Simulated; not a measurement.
# Se4Lu2Rb2Pt2S4, r2SCAN: a self-consistent calculation at fixed positions

Program: an electronic-structure code (development build), plane waves with its own PAW datasets. The cell is a stack of two films. It was generated, and needn't be a real material.

## Input

Lengths are in Å, energies in eV and positions fractional. Keys for the starting density, mixing and convergence are left out.

```yaml
crystal:
  lattice:
    - [3.726021, 0.003149, -0.001587]
    - [-1.860283, 3.211891, 0.013376]
    - [-0.011289, 0.103383, 26.579988]
  atoms:
    - { symbol: Se, position: [0.065368, 0.421621, 0.185714] }
    - { symbol: Se, position: [0.753327, 0.817913, 0.517984] }
    - { symbol: Se, position: [0.722744, 0.772693, 0.056912] }
    - { symbol: Se, position: [0.3702, 0.095347, 0.385559] }
    - { symbol: Lu, position: [0.43647, 0.109923, 0.115694] }
    - { symbol: Lu, position: [0.038714, 0.44315, 0.452169] }
    - { symbol: Rb, position: [0.718958, 0.780329, 0.28076] }
    - { symbol: Rb, position: [0.371143, 0.145965, 0.626529] }
    - { symbol: Pt, position: [0.170881, 0.670407, 0.770877] }
    - { symbol: Pt, position: [0.138692, 0.613839, 0.910169] }
    - { symbol: S, position: [0.528156, 0.314931, 0.797078] }
    - { symbol: S, position: [0.554272, 0.348597, 0.947113] }
    - { symbol: S, position: [0.853155, 0.016869, 0.713486] }
    - { symbol: S, position: [0.889791, 0.984049, 0.875426] }
kpoints:
  mp_grid: { grid: [6, 6, 1], shift: [0.5, 0.5, 0.5] }
magnetization:
  spin_polarized: true
scf:
  occupations: { method: fermi_dirac }
hamiltonian:
  pseudopotentials: { kind: paw }
  xc: r2scan
total_charge: 1
basis:
  ecutwfc: 500
```

## Result

- Free energy: -86675.0361 eV per cell, -6191.0740 eV per atom (its zero depends on the PAW datasets)
- Energy extrapolated to zero smearing: -86674.9376 eV per cell
- Valence electrons: 191
- k-points at the start of the run: 18
- Spin: collinear, with every site's spin moment under 0.01 μB

Electrons near each atom are the smooth valence density's integral over a sphere (radii in Å: Se 1.40, Lu 1.40, Rb 1.40, Pt 1.40, S 1.32). The spheres may overlap, only waves up to 11 Å⁻¹ are summed, and the values aren't ionic charges.

| Atom | Electrons |
|---|---|
| Se 1 | 15.09 |
| Se 2 | 15.14 |
| Se 3 | 15.16 |
| Se 4 | 15.12 |
| Lu 5 | 22.96 |
| Lu 6 | 22.88 |
| Rb 7 | 7.46 |
| Rb 8 | 7.49 |
| Pt 9 | 17.25 |
| Pt 10 | 17.54 |
| S 11 | 5.73 |
| S 12 | 5.55 |
| S 13 | 5.25 |
| S 14 | 5.64 |

Long-wave Fourier components of the smooth valence density, as its integral over the cell times exp(-iG·r), in electrons:

| h k l | d, Å | Re | Im |
|---|---|---|---|
| 0 0 1 | 26.579 | 7.93 | -10.3 |
| 0 0 2 | 13.290 | 18.5 | 4.96 |
| 0 0 3 | 8.860 | -41.1 | -39.5 |
| 0 0 4 | 6.645 | -10.6 | 17.3 |
| 0 0 5 | 5.316 | -19.5 | 6.41 |
| 0 0 6 | 4.430 | -30.7 | 15.7 |
| 0 0 7 | 3.797 | -27.0 | -14.6 |
| 0 0 8 | 3.322 | 2.86 | -23.2 |
| 1 0 0 | 3.226 | 9.09 | -13.5 |
| 1 -1 0 | 3.221 | -23.1 | -2.42 |
| 0 1 0 | 3.213 | -4.78 | 5.75 |
| 1 0 1 | 3.204 | -9.60 | 6.81 |
| 1 0 -1 | 3.201 | -18.0 | -12.6 |
| 1 -1 -1 | 3.200 | -1.89 | -6.98 |

This state isn't known to be the ground state.
